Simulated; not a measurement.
# Ba2CoClO2, r2SCAN0: a self-consistent calculation at fixed positions

Program: an electronic-structure code (development build), plane waves with its own PAW datasets. The cell is a known structure type with other elements put in, at an estimated volume. It was generated, and needn't be a real material.

## Input

Lengths are in Å, energies in eV and positions fractional. Keys for the starting density, mixing and convergence are left out.

```yaml
crystal:
  lattice:
    - [2.12319132, 3.67747373, 0.0]
    - [-2.12319132, 3.67747373, 0.0]
    - [0.0, -2.45164849, 9.48398386]
  atoms:
    - { symbol: Ba, position: [0.255, 0.255, 0.765] }
    - { symbol: Ba, position: [0.745, 0.745, 0.235] }
    - { symbol: Co, position: [0.5, 0.5, 0.5], spin: 3.0 }
    - { symbol: Cl, position: [0.0, 0.0, 0.0] }
    - { symbol: O, position: [0.437, 0.437, 0.311] }
    - { symbol: O, position: [0.563, 0.563, 0.689] }
kpoints:
  mp_grid: { grid: [3, 3, 1], shift: [0, 0, 0] }
magnetization:
  spin_polarized: true
scf:
  occupations: { method: cold, width: 0.2181 }
hamiltonian:
  pseudopotentials: { kind: paw }
  xc: r2scan0
basis:
  ecutwfc: 500
```

## Result

The hybrid ran on the mesh above. Its free energy and density were then corrected to a 5×5×2 mesh, by adding the change that an r2SCAN run showed between the two meshes.

- Free energy: -19287.5052 eV per cell, -3214.5842 eV per atom (its zero depends on the PAW datasets)
- Valence electrons: 56
- k-points at the start of the run: 4
- Spin: collinear
- Total spin moment of the cell: about 2.0 μB

Electrons near each atom are the smooth valence density's integral over a sphere (radii in Å: Ba 1.40, Co 1.39, Cl 1.28, O 0.95). The spheres may overlap, only waves up to 11 Å⁻¹ are summed, and the values aren't ionic charges. The spin moments are the program's own, from other spheres that don't overlap.

| Atom | Electrons | Spin moment, μB |
|---|---|---|
| Ba 1 | 7.39 | 0.00 |
| Ba 2 | 7.39 | 0.00 |
| Co 3 | 17.09 | 1.85 |
| Cl 4 | 6.26 | 0.00 |
| O 5 | 5.75 | 0.05 |
| O 6 | 5.75 | 0.05 |

Long-wave Fourier components of the smooth valence density, as its integral over the cell times exp(-iG·r), in electrons:

| h k l | d, Å | Re | Im |
|---|---|---|---|
| 0 0 1 | 9.484 | -12.6 | 0.00 |
| 0 0 2 | 4.742 | 0.10 | 0.00 |
| 1 0 0 | 3.647 | -18.9 | 0.00 |
| 0 1 0 | 3.647 | -18.9 | 0.00 |
| 1 1 -1 | 3.647 | -18.9 | 0.00 |
| 1 0 -1 | 3.560 | 16.0 | 0.00 |
| 0 1 -1 | 3.560 | 16.0 | 0.00 |
| 1 1 0 | 3.560 | 16.0 | 0.00 |
| 1 0 1 | 3.267 | 24.8 | 0.00 |
| 0 1 1 | 3.267 | 24.8 | 0.00 |
| 1 1 -2 | 3.267 | 24.8 | 0.00 |
| 0 0 3 | 3.161 | -2.63 | 0.00 |
| 1 0 -2 | 3.089 | -6.35 | 0.00 |
| 0 1 -2 | 3.089 | -6.35 | 0.00 |

This state isn't known to be the ground state. A hybrid can settle in a wrong state on a partly filled d or f shell, so these values are doubtful.
